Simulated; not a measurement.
# IAs4O6K, r2SCAN: a self-consistent calculation at fixed positions

Program: an electronic-structure code (development build), plane waves with its own PAW datasets. The cell is disordered. It was generated, and needn't be a real material.

## Input

Lengths are in Å, energies in eV and positions fractional. Keys for the starting density, mixing and convergence are left out.

```yaml
crystal:
  lattice:
    - [6.21601, 0.42402, -0.362078]
    - [-1.214192, 6.797395, 0.176243]
    - [-0.136949, 0.763542, 5.42637]
  atoms:
    - { symbol: I, position: [0.774955, 0.846351, 0.620732] }
    - { symbol: As, position: [0.921145, 0.754335, 0.150653] }
    - { symbol: As, position: [0.180872, 0.104028, 0.525596] }
    - { symbol: As, position: [0.856714, 0.277866, 0.221079] }
    - { symbol: As, position: [0.241329, 0.5011, 0.321325] }
    - { symbol: O, position: [0.151324, 0.753112, 0.539802] }
    - { symbol: O, position: [0.030473, 0.151598, 0.907275] }
    - { symbol: O, position: [0.029595, 0.499876, 0.885311] }
    - { symbol: O, position: [0.740503, 0.509406, 0.466583] }
    - { symbol: O, position: [0.516996, 0.281233, 0.388328] }
    - { symbol: O, position: [0.34576, 0.582394, 0.790852] }
    - { symbol: K, position: [0.442002, 0.955839, 0.070287] }
kpoints:
  mp_grid: { grid: [3, 3, 4], shift: [0.5, 0.0, 0.0] }
magnetization:
  spin_polarized: false
scf:
  occupations: { method: fermi_dirac }
  lower_state_search: "off"
hamiltonian:
  pseudopotentials: { kind: paw }
  xc: r2scan
basis:
  ecutwfc: 500
```

## Result

- Free energy: -31916.4134 eV per cell, -2659.7011 eV per atom (its zero depends on the PAW datasets)
- Energy extrapolated to zero smearing: -31916.2822 eV per cell
- Valence electrons: 122
- k-points at the start of the run: 19
- Spin: not polarised

Electrons near each atom are the smooth valence density's integral over a sphere (radii in Å: I 1.40, As 1.40, O 0.95, K 1.40). The spheres may overlap, only waves up to 11 Å⁻¹ are summed, and the values aren't ionic charges.

| Atom | Electrons |
|---|---|
| I 1 | 14.94 |
| As 2 | 13.54 |
| As 3 | 13.55 |
| As 4 | 13.51 |
| As 5 | 13.47 |
| O 6 | 5.36 |
| O 7 | 5.34 |
| O 8 | 5.25 |
| O 9 | 5.30 |
| O 10 | 5.36 |
| O 11 | 5.22 |
| K 12 | 7.82 |

Long-wave Fourier components of the smooth valence density, as the integral over the cell of the density times exp(-iG·r), in electrons:

| h k l | d, Å | Re | Im |
|---|---|---|---|
| 0 1 0 | 6.777 | -2.88 | 5.06 |
| 1 0 0 | 6.194 | 26.8 | -1.87 |
| 0 0 1 | 5.396 | -16.9 | -17.2 |
| 1 -1 0 | 4.816 | 6.85 | 3.22 |
| 0 1 1 | 4.595 | -12.8 | 13.9 |
| 1 1 0 | 4.362 | -7.44 | 8.07 |
| 1 0 -1 | 4.186 | 1.24 | 9.42 |
| 1 0 1 | 3.961 | 6.94 | 1.37 |
| 0 1 -1 | 3.926 | 10.4 | -9.84 |
| 1 -1 -1 | 3.911 | -12.7 | -7.66 |
| 1 1 1 | 3.503 | 2.84 | -7.09 |
| 0 2 0 | 3.389 | -5.33 | 0.01 |
| 1 -1 1 | 3.342 | -23.0 | 21.2 |
| 1 1 -1 | 3.291 | -8.32 | 1.71 |

This state isn't known to be the ground state.
